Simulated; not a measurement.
# ZnRb2Se2O6, a composed functional: a self-consistent calculation at fixed positions

Program: an electronic-structure code (development build), plane waves with its own PAW datasets. The cell is a known structure type with other elements put in, then strained and with its atoms displaced. It was generated, and needn't be a real material.

## Input

Lengths are in Å, energies in eV and positions fractional. Keys for the starting density, mixing and convergence are left out.

```yaml
crystal:
  lattice:
    - [5.301401, -0.003402, -0.094347]
    - [-2.653647, 5.066901, -0.16284]
    - [-2.759252, 1.413613, 6.615614]
  atoms:
    - { symbol: Zn, position: [0.016042, 0.022424, 0.011266] }
    - { symbol: Rb, position: [0.811305, 0.228988, 0.419427] }
    - { symbol: Rb, position: [0.207932, 0.801439, 0.614265] }
    - { symbol: Se, position: [0.644246, 0.422198, 0.869161] }
    - { symbol: Se, position: [0.351957, 0.615983, 0.104652] }
    - { symbol: O, position: [0.755392, 0.2565, 0.774069] }
    - { symbol: O, position: [0.736699, 0.715489, 0.766518] }
    - { symbol: O, position: [0.256461, 0.262387, 0.767334] }
    - { symbol: O, position: [0.261273, 0.77429, 0.209792] }
    - { symbol: O, position: [0.674899, 0.775282, 0.233331] }
    - { symbol: O, position: [0.235972, 0.275053, 0.240288] }
kpoints:
  mp_grid: { grid: [4, 4, 3], shift: [0.0, 0.0, 0.5] }
magnetization:
  spin_polarized: false
scf:
  occupations: { method: gaussian, width: 0.0235 }
  lower_state_search: "off"
hamiltonian:
  pseudopotentials: { kind: paw }
  xc:
    exchange: { pbe: { weight: 1.0, kappa: 0.733, mu: 0.1757 } }
    correlation: pbe
basis:
  ecutwfc: 420
```

## Result

- Free energy: -24050.9419 eV per cell, -2186.4493 eV per atom (its zero depends on the PAW datasets)
- Energy extrapolated to zero smearing: -24050.9419 eV per cell
- Valence electrons: 98
- k-points at the start of the run: 26
- Spin: not polarised

Electrons near each atom are the smooth valence density's integral over a sphere (radii in Å: Zn 1.40, Rb 1.40, Se 1.40, O 0.95). The spheres may overlap, only waves up to 11 Å⁻¹ are summed, and the values aren't ionic charges.

| Atom | Electrons |
|---|---|
| Zn 1 | 10.96 |
| Rb 2 | 7.50 |
| Rb 3 | 7.48 |
| Se 4 | 17.36 |
| Se 5 | 17.20 |
| O 6 | 5.70 |
| O 7 | 5.95 |
| O 8 | 5.67 |
| O 9 | 5.77 |
| O 10 | 5.87 |
| O 11 | 5.63 |

Long-wave Fourier components of the smooth valence density, as its integral over the cell times exp(-iG·r), in electrons:

| h k l | d, Å | Re | Im |
|---|---|---|---|
| 0 0 1 | 6.618 | 24.4 | 2.31 |
| 0 1 0 | 4.996 | -9.78 | 0.60 |
| 1 -1 -1 | 4.564 | -6.69 | 0.19 |
| 1 0 0 | 4.493 | -4.70 | -1.99 |
| 0 1 1 | 4.359 | 5.62 | -1.92 |
| 1 0 -1 | 4.355 | 12.8 | -3.07 |
| 1 -1 0 | 4.261 | 10.0 | 3.57 |
| 0 1 -1 | 3.697 | -19.8 | 7.18 |
| 1 -1 -2 | 3.398 | -21.5 | -1.83 |
| 0 0 2 | 3.309 | -13.4 | -2.02 |
| 1 0 1 | 3.297 | -20.6 | -2.73 |
| 1 0 -2 | 3.138 | 38.5 | -0.99 |
| 1 -1 1 | 3.046 | 35.1 | 3.32 |
| 0 1 2 | 3.003 | 31.0 | -4.67 |

This state isn't known to be the ground state.
